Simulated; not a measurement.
# P6Pd6Sr3, r2SCAN: a self-consistent calculation at fixed positions

Program: an electronic-structure code (development build), plane waves with its own PAW datasets. The cell is a slab in vacuum. It was generated, and needn't be a real material.

## Input

Lengths are in Å, energies in eV and positions fractional. Keys for the starting density, mixing and convergence are left out.

```yaml
crystal:
  lattice:
    - [4.117027, 0.0, 0.0]
    - [0.053249, -4.269416, 0.0]
    - [0.0, 0.0, 22.79682]
  atoms:
    - { symbol: P, position: [0.820969, 0.817753, 0.191738] }
    - { symbol: P, position: [0.296229, 0.256694, 0.410239] }
    - { symbol: P, position: [0.876659, 0.785149, 0.621439] }
    - { symbol: P, position: [0.831444, 0.825315, 0.093317] }
    - { symbol: P, position: [0.31392, 0.280232, 0.310256] }
    - { symbol: P, position: [0.825654, 0.755221, 0.527381] }
    - { symbol: Pd, position: [0.310884, 0.797737, 0.025519] }
    - { symbol: Pd, position: [0.831064, 0.285939, 0.257589] }
    - { symbol: Pd, position: [0.360379, 0.737303, 0.476287] }
    - { symbol: Pd, position: [0.82786, 0.304289, 0.021121] }
    - { symbol: Pd, position: [0.299751, 0.776692, 0.25229] }
    - { symbol: Pd, position: [0.838508, 0.24221, 0.46337] }
    - { symbol: Sr, position: [0.311989, 0.260852, 0.140553] }
    - { symbol: Sr, position: [0.815769, 0.770844, 0.360854] }
    - { symbol: Sr, position: [0.33933, 0.275006, 0.584163] }
kpoints:
  mp_grid: { grid: [5, 4, 1], shift: [0.5, 0.5, 0.0] }
magnetization:
  spin_polarized: false
scf:
  occupations: { method: fermi_dirac, width: 0.0725 }
  lower_state_search: "off"
hamiltonian:
  pseudopotentials: { kind: paw }
  xc: r2scan
basis:
  ecutwfc: 500
```

## Result

- Free energy: -57144.6791 eV per cell, -3809.6453 eV per atom (its zero depends on the PAW datasets)
- Energy extrapolated to zero smearing: -57144.6181 eV per cell
- Valence electrons: 168
- k-points at the start of the run: 10
- Spin: not polarised

Electrons near each atom are the smooth valence density's integral over a sphere (radii in Å: P 1.39, Pd 1.40, Sr 1.40). The spheres may overlap, only waves up to 11 Å⁻¹ are summed, and the values aren't ionic charges.

| Atom | Electrons |
|---|---|
| P 1 | 4.77 |
| P 2 | 4.89 |
| P 3 | 4.55 |
| P 4 | 4.61 |
| P 5 | 4.91 |
| P 6 | 4.97 |
| Pd 7 | 17.13 |
| Pd 8 | 17.53 |
| Pd 9 | 17.54 |
| Pd 10 | 17.08 |
| Pd 11 | 17.49 |
| Pd 12 | 17.55 |
| Sr 13 | 8.11 |
| Sr 14 | 8.14 |
| Sr 15 | 8.08 |

Long-wave Fourier components of the smooth valence density, as its integral over the cell times exp(-iG·r), in electrons:

| h k l | d, Å | Re | Im |
|---|---|---|---|
| 0 0 1 | 22.797 | -17.9 | -68.0 |
| 0 0 2 | 11.398 | 33.5 | -9.38 |
| 0 0 3 | 7.599 | 4.36 | 2.04 |
| 0 0 4 | 5.699 | 56.6 | -8.90 |
| 0 0 5 | 4.559 | 7.19 | -55.6 |
| 0 1 0 | 4.269 | 0.30 | -0.59 |
| 0 1 1 | 4.197 | 0.95 | -1.56 |
| 0 1 -1 | 4.197 | 1.74 | 0.19 |
| 1 0 0 | 4.117 | 3.32 | -1.65 |
| 1 0 1 | 4.051 | 2.56 | -5.89 |
| 1 0 -1 | 4.051 | 2.28 | 1.05 |
| 0 1 2 | 3.998 | -1.98 | -1.17 |
| 0 1 -2 | 3.998 | 0.53 | 1.62 |
| 1 0 2 | 3.872 | -11.6 | 3.40 |

This state isn't known to be the ground state.
